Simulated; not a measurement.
# CsTa3O10Ca2, a composed functional: a self-consistent calculation at fixed positions

Program: an electronic-structure code (development build), plane waves with its own PAW datasets. The cell is strained, with displaced atoms. It was generated, and needn't be a real material.

## Input

Lengths are in Å, energies in eV and positions fractional. Keys for the starting density, mixing and convergence are left out.

```yaml
crystal:
  lattice:
    - [3.96038536, -0.00474345, 0.0312807]
    - [-0.00474345, 3.95569608, -0.01502962]
    - [0.12342522, -0.05930283, 15.73752799]
  atoms:
    - { symbol: Cs, position: [0.48763755, 0.50408659, 0.50113109] }
    - { symbol: Ta, position: [0.99980058, 0.00441457, 0.00081675] }
    - { symbol: Ta, position: [0.99991154, 0.01413687, 0.27750461] }
    - { symbol: Ta, position: [0.00164177, 0.00111168, 0.7224755] }
    - { symbol: O, position: [0.0072207, 0.50470816, 0.25591313] }
    - { symbol: O, position: [0.50264895, 0.00167094, 0.25421586] }
    - { symbol: O, position: [0.99903947, 0.49517666, 0.74382278] }
    - { symbol: O, position: [0.49601629, 0.99562356, 0.74502311] }
    - { symbol: O, position: [0.99332516, 0.00741251, 0.12519453] }
    - { symbol: O, position: [0.00158627, 0.00325034, 0.87561108] }
    - { symbol: O, position: [0.0023729, 0.99903857, 0.38901167] }
    - { symbol: O, position: [0.00524992, 0.99224312, 0.6082456] }
    - { symbol: Ca, position: [0.49810293, 0.5116183, 0.14686686] }
    - { symbol: Ca, position: [0.50669507, 0.49889471, 0.85323721] }
    - { symbol: O, position: [0.00625724, 0.49722819, 0.99991457] }
    - { symbol: O, position: [0.49837097, 0.0014867, 0.99935535] }
kpoints:
  mp_grid: { grid: [5, 5, 2], shift: [0.0, 0.0, 0.5] }
magnetization:
  spin_polarized: false
scf:
  occupations: { method: fermi_dirac }
  lower_state_search: "off"
hamiltonian:
  pseudopotentials: { kind: paw }
  xc: { exchange: r2scan, correlation: pbe }
basis:
  ecutwfc: 500
```

## Result

- Free energy: -44865.8975 eV per cell, -2804.1186 eV per atom (its zero depends on the PAW datasets)
- Energy extrapolated to zero smearing: -44865.8975 eV per cell
- Valence electrons: 128
- k-points at the start of the run: 25
- Spin: not polarised

Electrons near each atom are the smooth valence density's integral over a sphere (radii in Å: Cs 1.40, Ta 1.40, O 0.95, Ca 1.40). The spheres may overlap, only waves up to 11 Å⁻¹ are summed, and the values aren't ionic charges.

| Atom | Electrons |
|---|---|
| Cs 1 | 6.69 |
| Ta 2 | 11.94 |
| Ta 3 | 12.00 |
| Ta 4 | 11.87 |
| O 5 | 5.83 |
| O 6 | 5.83 |
| O 7 | 5.83 |
| O 8 | 5.83 |
| O 9 | 5.76 |
| O 10 | 5.76 |
| O 11 | 5.80 |
| O 12 | 5.75 |
| Ca 13 | 8.27 |
| Ca 14 | 8.26 |
| O 15 | 5.85 |
| O 16 | 5.84 |

Long-wave Fourier components of the smooth valence density, as its integral over the cell times exp(-iG·r), in electrons:

| h k l | d, Å | Re | Im |
|---|---|---|---|
| 0 0 1 | 15.736 | 21.7 | -0.08 |
| 0 0 2 | 7.868 | -16.7 | -0.20 |
| 0 0 3 | 5.245 | 9.89 | 0.31 |
| 1 0 0 | 3.960 | 27.6 | -0.82 |
| 0 1 0 | 3.956 | 27.6 | -0.58 |
| 0 0 4 | 3.934 | 24.7 | -0.29 |
| 1 0 1 | 3.855 | 0.98 | 0.39 |
| 0 1 -1 | 3.843 | 1.53 | -0.43 |
| 0 1 1 | 3.829 | 0.83 | -0.68 |
| 1 0 -1 | 3.826 | 0.95 | 0.71 |
| 1 0 2 | 3.560 | -5.38 | -0.32 |
| 0 1 -2 | 3.545 | -5.95 | 0.30 |
| 0 1 2 | 3.523 | -4.38 | 0.30 |
| 1 0 -2 | 3.515 | -4.93 | -0.35 |

This state isn't known to be the ground state.
